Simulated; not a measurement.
# MnN6Bi2, a composed functional: a self-consistent calculation at fixed positions

Program: an electronic-structure code (development build), plane waves with its own PAW datasets. The cell is a known structure type with other elements put in, at an estimated volume. It was generated, and needn't be a real material.

## Input

Lengths are in Å, energies in eV and positions fractional. Keys for the starting density, mixing and convergence are left out.

```yaml
crystal:
  lattice:
    - [6.641152, 0.0, 0.0]
    - [-3.320576, 5.751409, 0.0]
    - [0.0, 0.0, 3.363837]
  atoms:
    - { symbol: Mn, position: [0.0, 0.0, 0.5] }
    - { symbol: "N", position: [0.235, 0.0, 0.0] }
    - { symbol: "N", position: [0.765, 0.765, 0.0] }
    - { symbol: "N", position: [0.0, 0.235, 0.0] }
    - { symbol: "N", position: [0.601, 0.0, 0.5] }
    - { symbol: "N", position: [0.399, 0.399, 0.5] }
    - { symbol: "N", position: [0.0, 0.601, 0.5] }
    - { symbol: Bi, position: [0.3333, 0.6667, 0.0] }
    - { symbol: Bi, position: [0.6667, 0.3333, 0.0] }
kpoints:
  mp_grid: { grid: [2, 2, 4], shift: [0, 0, 0] }
magnetization:
  spin_polarized: false
scf:
  occupations: { method: fermi_dirac }
hamiltonian:
  pseudopotentials: { kind: paw }
  xc: { preset: r2scan0, exx: 0.119 }
basis:
  ecutwfc: 500
```

## Result

The hybrid ran on the mesh above. Its free energy and density were then corrected to a 3×3×5 mesh, by adding the change that an r2SCAN run showed between the two meshes.

- Free energy: -31007.8361 eV per cell, -3445.3151 eV per atom (its zero depends on the PAW datasets)
- Valence electrons: 75
- k-points at the start of the run: 9
- Spin: not polarised

Electrons near each atom are the smooth valence density's integral over a sphere (radii in Å: Mn 1.40, N 1.02, Bi 1.40). The spheres may overlap, only waves up to 11 Å⁻¹ are summed, and the values aren't ionic charges.

| Atom | Electrons |
|---|---|
| Mn 1 | 14.02 |
| N 2 | 4.36 |
| N 3 | 4.37 |
| N 4 | 4.36 |
| N 5 | 4.38 |
| N 6 | 4.38 |
| N 7 | 4.38 |
| Bi 8 | 12.51 |
| Bi 9 | 12.51 |

Long-wave Fourier components of the smooth valence density, as its integral over the cell times exp(-iG·r), in electrons:

| h k l | d, Å | Re | Im |
|---|---|---|---|
| 0 1 0 | 5.751 | 3.72 | 0.00 |
| 1 0 0 | 5.751 | 3.72 | 0.00 |
| 1 -1 0 | 5.751 | 3.71 | 0.00 |
| 0 0 1 | 3.364 | 6.42 | 0.00 |
| 1 1 0 | 3.321 | 20.5 | 1.24 |
| 1 -2 0 | 3.321 | 20.5 | 1.24 |
| 2 -1 0 | 3.321 | 20.5 | -1.24 |
| 0 1 1 | 2.904 | -11.8 | 0.00 |
| 0 1 -1 | 2.904 | -11.8 | 0.00 |
| 1 0 1 | 2.904 | -11.8 | 0.00 |
| 1 0 -1 | 2.904 | -11.8 | 0.00 |
| 1 -1 1 | 2.904 | -11.8 | 0.00 |
| 1 -1 -1 | 2.904 | -11.8 | 0.00 |
| 0 2 0 | 2.876 | 4.56 | 0.00 |

This state isn't known to be the ground state.
